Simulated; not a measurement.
# BiLi2, a composed functional: a self-consistent calculation at fixed positions

Program: an electronic-structure code (development build), plane waves with its own PAW datasets. The cell is a crystal's, with a point defect. It was generated, and needn't be a real material.

## Input

Lengths are in Å, energies in eV and positions fractional. Keys for the starting density, mixing and convergence are left out.

```yaml
crystal:
  lattice:
    - [0.048244, 3.395509, 3.45872]
    - [3.431971, 9.9e-05, 3.506865]
    - [3.383162, 3.394844, 0.048909]
  atoms:
    - { symbol: Bi, position: [0.013415, 0.022959, 0.961682] }
    - { symbol: Li, position: [0.529703, 0.526897, 0.46181] }
    - { symbol: Li, position: [0.256582, 0.288039, 0.219937] }
kpoints:
  mp_grid: { grid: [5, 5, 5], shift: [0.0, 0.0, 0.0] }
magnetization:
  spin_polarized: false
scf:
  occupations: { method: fermi_dirac }
  lower_state_search: "off"
hamiltonian:
  pseudopotentials: { kind: paw }
  xc: { exchange: { pbe: 0.43, b88: 0.57 }, correlation: lyp }
basis:
  ecutwfc: 420
```

## Result

- Free energy: -12816.8190 eV per cell, -4272.2730 eV per atom (its zero depends on the PAW datasets)
- Energy extrapolated to zero smearing: -12816.7916 eV per cell
- Valence electrons: 21
- k-points at the start of the run: 63
- Spin: not polarised

Electrons near each atom are the smooth valence density's integral over a sphere (radii in Å: Bi 1.40, Li 1.40). The spheres may overlap, only waves up to 11 Å⁻¹ are summed, and the values aren't ionic charges.

| Atom | Electrons |
|---|---|
| Bi 1 | 12.85 |
| Li 2 | 2.37 |
| Li 3 | 2.62 |

Long-wave Fourier components of the smooth valence density, as its integral over the cell times exp(-iG·r), in electrons:

| h k l | d, Å | Re | Im |
|---|---|---|---|
| 1 1 1 | 3.977 | 8.33 | 2.47 |
| 0 1 0 | 3.976 | 7.55 | -3.16 |
| 1 0 0 | 3.903 | 7.93 | -2.54 |
| 0 0 1 | 3.902 | 8.15 | -0.13 |
| 1 1 0 | 3.457 | 8.73 | -2.18 |
| 1 0 1 | 3.395 | 8.76 | 1.20 |
| 0 1 1 | 3.382 | 8.77 | 1.09 |
| 1 2 1 | 2.453 | 9.14 | -1.80 |
| 2 1 1 | 2.423 | 9.14 | -1.14 |
| 0 1 -1 | 2.422 | 8.49 | -3.56 |
| 1 -1 0 | 2.396 | 9.07 | 0.64 |
| 1 1 2 | 2.396 | 8.92 | 1.82 |
| 1 0 -1 | 2.384 | 8.57 | -2.90 |
| 2 2 1 | 2.094 | 2.68 | -1.71 |

This state isn't known to be the ground state.
